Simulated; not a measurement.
# N8, r2SCAN: a self-consistent calculation at fixed positions

Program: an electronic-structure code (development build), plane waves with its own PAW datasets. The cell is strained, with displaced atoms. It was generated, and needn't be a real material.

## Input

Lengths are in Å, energies in eV and positions fractional. Keys for the starting density, mixing and convergence are left out.

```yaml
crystal:
  lattice:
    - [5.6120184, -0.00979721, -0.01266426]
    - [-0.00979721, 5.62665615, -0.00815911]
    - [-0.01266426, -0.00815911, 5.62467852]
  atoms:
    - { symbol: "N", position: [0.05251659, 0.05268633, 0.04043059] }
    - { symbol: "N", position: [0.43101261, 0.957933, 0.55429575] }
    - { symbol: "N", position: [0.56340998, 0.45170301, 0.94725528] }
    - { symbol: "N", position: [0.95209718, 0.55065418, 0.45394378] }
    - { symbol: "N", position: [0.94263179, 0.94347979, 0.94821491] }
    - { symbol: "N", position: [0.55878825, 0.05410612, 0.45364943] }
    - { symbol: "N", position: [0.45310097, 0.54476463, 0.05778851] }
    - { symbol: "N", position: [0.04701207, 0.46254929, 0.55883296] }
kpoints:
  mp_grid: { grid: [3, 3, 3], shift: [0.5, 0.0, 0.5] }
magnetization:
  spin_polarized: false
scf:
  occupations: { method: fermi_dirac, width: 0.0327 }
  lower_state_search: "off"
hamiltonian:
  pseudopotentials: { kind: paw }
  xc: r2scan
basis:
  ecutwfc: 500
```

## Result

- Free energy: -3074.7663 eV per cell, -384.3458 eV per atom (its zero depends on the PAW datasets)
- Energy extrapolated to zero smearing: -3074.7663 eV per cell
- Valence electrons: 40
- k-points at the start of the run: 14
- Spin: not polarised

Electrons near each atom are the smooth valence density's integral over a sphere (radii in Å: N 1.02). The spheres may overlap, only waves up to 11 Å⁻¹ are summed, and the values aren't ionic charges.

| Atom | Electrons |
|---|---|
| N 1 | 5.90 |
| N 2 | 5.68 |
| N 3 | 5.84 |
| N 4 | 6.21 |
| N 5 | 5.90 |
| N 6 | 5.68 |
| N 7 | 5.84 |
| N 8 | 6.21 |

Long-wave Fourier components of the smooth valence density, as its integral over the cell times exp(-iG·r), in electrons:

| h k l | d, Å | Re | Im |
|---|---|---|---|
| 0 1 0 | 5.627 | -0.25 | 0.04 |
| 0 0 1 | 5.625 | 0.02 | 0.71 |
| 1 0 0 | 5.612 | 0.39 | 0.32 |
| 0 1 -1 | 3.984 | 0.07 | -0.32 |
| 1 0 -1 | 3.982 | -0.18 | 0.04 |
| 1 -1 0 | 3.980 | -0.23 | -1.19 |
| 0 1 1 | 3.972 | 0.08 | 0.17 |
| 1 1 0 | 3.966 | 0.01 | 0.18 |
| 1 0 1 | 3.964 | -0.08 | 1.13 |
| 1 -1 -1 | 3.251 | 23.3 | 0.78 |
| 1 1 -1 | 3.250 | 22.8 | -0.14 |
| 1 -1 1 | 3.247 | 24.1 | 0.06 |
| 1 1 1 | 3.234 | 23.1 | -0.86 |
| 0 2 0 | 2.813 | 20.1 | -0.59 |

This state isn't known to be the ground state.
